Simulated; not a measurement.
# O12B4Tl12, r2SCAN: a self-consistent calculation at fixed positions

Program: an electronic-structure code (development build), plane waves with its own PAW datasets. The cell is strained, with displaced atoms. It was generated, and needn't be a real material.

## Input

Lengths are in Å, energies in eV and positions fractional. Keys for the starting density, mixing and convergence are left out.

```yaml
crystal:
  lattice:
    - [9.153069, 0.147806, -0.005064]
    - [-4.448531, 7.806595, 0.022956]
    - [-0.004122, 0.019198, 7.530863]
  atoms:
    - { symbol: O, position: [0.573762, 0.161467, 0.131279] }
    - { symbol: O, position: [0.569199, 0.156376, 0.627792] }
    - { symbol: O, position: [0.412723, 0.575373, 0.373185] }
    - { symbol: O, position: [0.412107, 0.565602, 0.875862] }
    - { symbol: O, position: [0.838924, 0.411452, 0.125499] }
    - { symbol: O, position: [0.839862, 0.407114, 0.6244] }
    - { symbol: O, position: [0.434973, 0.84577, 0.377968] }
    - { symbol: O, position: [0.430043, 0.836901, 0.870037] }
    - { symbol: O, position: [0.591152, 0.431555, 0.124838] }
    - { symbol: O, position: [0.591721, 0.430862, 0.633796] }
    - { symbol: O, position: [0.162264, 0.589509, 0.372299] }
    - { symbol: O, position: [0.156319, 0.587432, 0.873598] }
    - { symbol: B, position: [0.669444, 0.333487, 0.122296] }
    - { symbol: B, position: [0.665896, 0.331097, 0.630321] }
    - { symbol: B, position: [0.332595, 0.667509, 0.37648] }
    - { symbol: B, position: [0.331432, 0.663162, 0.870267] }
    - { symbol: Tl, position: [0.297984, 0.354072, 0.129259] }
    - { symbol: Tl, position: [0.295869, 0.350988, 0.625548] }
    - { symbol: Tl, position: [0.943424, 0.301967, 0.37821] }
    - { symbol: Tl, position: [0.944675, 0.291852, 0.875121] }
    - { symbol: Tl, position: [0.648363, 0.940979, 0.128576] }
    - { symbol: Tl, position: [0.645598, 0.936899, 0.630808] }
    - { symbol: Tl, position: [0.705973, 0.648353, 0.379452] }
    - { symbol: Tl, position: [0.702292, 0.645259, 0.87463] }
    - { symbol: Tl, position: [0.05972, 0.706118, 0.126605] }
    - { symbol: Tl, position: [0.061163, 0.703071, 0.628113] }
    - { symbol: Tl, position: [0.359531, 0.061534, 0.379454] }
    - { symbol: Tl, position: [0.353107, 0.058909, 0.873833] }
kpoints:
  mp_grid: { grid: [3, 3, 3], shift: [0.5, 0.5, 0.0] }
magnetization:
  spin_polarized: false
scf:
  occupations: { method: fermi_dirac }
  lower_state_search: "off"
hamiltonian:
  pseudopotentials: { kind: paw }
  xc: r2scan
basis:
  ecutwfc: 500
```

## Result

- Free energy: -144961.4301 eV per cell, -5177.1939 eV per atom (its zero depends on the PAW datasets)
- Energy extrapolated to zero smearing: -144961.4300 eV per cell
- Valence electrons: 240
- k-points at the start of the run: 14
- Spin: not polarised

Electrons near each atom are the smooth valence density's integral over a sphere (radii in Å: O 0.95, B 1.15, Tl 1.40). The spheres may overlap, only waves up to 11 Å⁻¹ are summed, and the values aren't ionic charges.

| Atom | Electrons |
|---|---|
| O 1 | 5.86 |
| O 2 | 5.85 |
| O 3 | 5.88 |
| O 4 | 5.84 |
| O 5 | 5.86 |
| O 6 | 5.83 |
| O 7 | 5.82 |
| O 8 | 5.85 |
| O 9 | 5.85 |
| O 10 | 5.86 |
| O 11 | 5.86 |
| O 12 | 5.82 |
| B 13 | 5.46 |
| B 14 | 5.28 |
| B 15 | 5.36 |
| B 16 | 5.14 |
| Tl 17 | 11.20 |
| Tl 18 | 11.19 |
| Tl 19 | 11.21 |
| Tl 20 | 11.19 |
| Tl 21 | 11.20 |
| Tl 22 | 11.21 |
| Tl 23 | 11.19 |
| Tl 24 | 11.21 |
| Tl 25 | 11.19 |
| Tl 26 | 11.20 |
| Tl 27 | 11.22 |
| Tl 28 | 11.20 |

Long-wave Fourier components of the smooth valence density, as the integral over the cell of the density times exp(-iG·r), in electrons:

| h k l | d, Å | Re | Im |
|---|---|---|---|
| 1 0 0 | 8.026 | -31.7 | 0.30 |
| 0 1 0 | 7.877 | -31.2 | 0.04 |
| 1 -1 0 | 7.803 | -30.5 | 0.41 |
| 0 0 1 | 7.531 | -0.64 | 1.03 |
| 1 0 1 | 5.496 | 0.76 | 0.17 |
| 1 0 -1 | 5.487 | 0.24 | 0.49 |
| 0 1 1 | 5.458 | -0.48 | 0.07 |
| 0 1 -1 | 5.429 | -0.35 | -0.48 |
| 1 -1 -1 | 5.428 | 1.17 | -0.58 |
| 1 -1 1 | 5.409 | 1.07 | 0.33 |
| 1 1 0 | 4.620 | -27.1 | -0.06 |
| 2 -1 0 | 4.575 | -27.0 | 0.70 |
| 1 -2 0 | 4.492 | -24.6 | 0.01 |
| 2 0 0 | 4.013 | -2.67 | -0.96 |

This state isn't known to be the ground state.
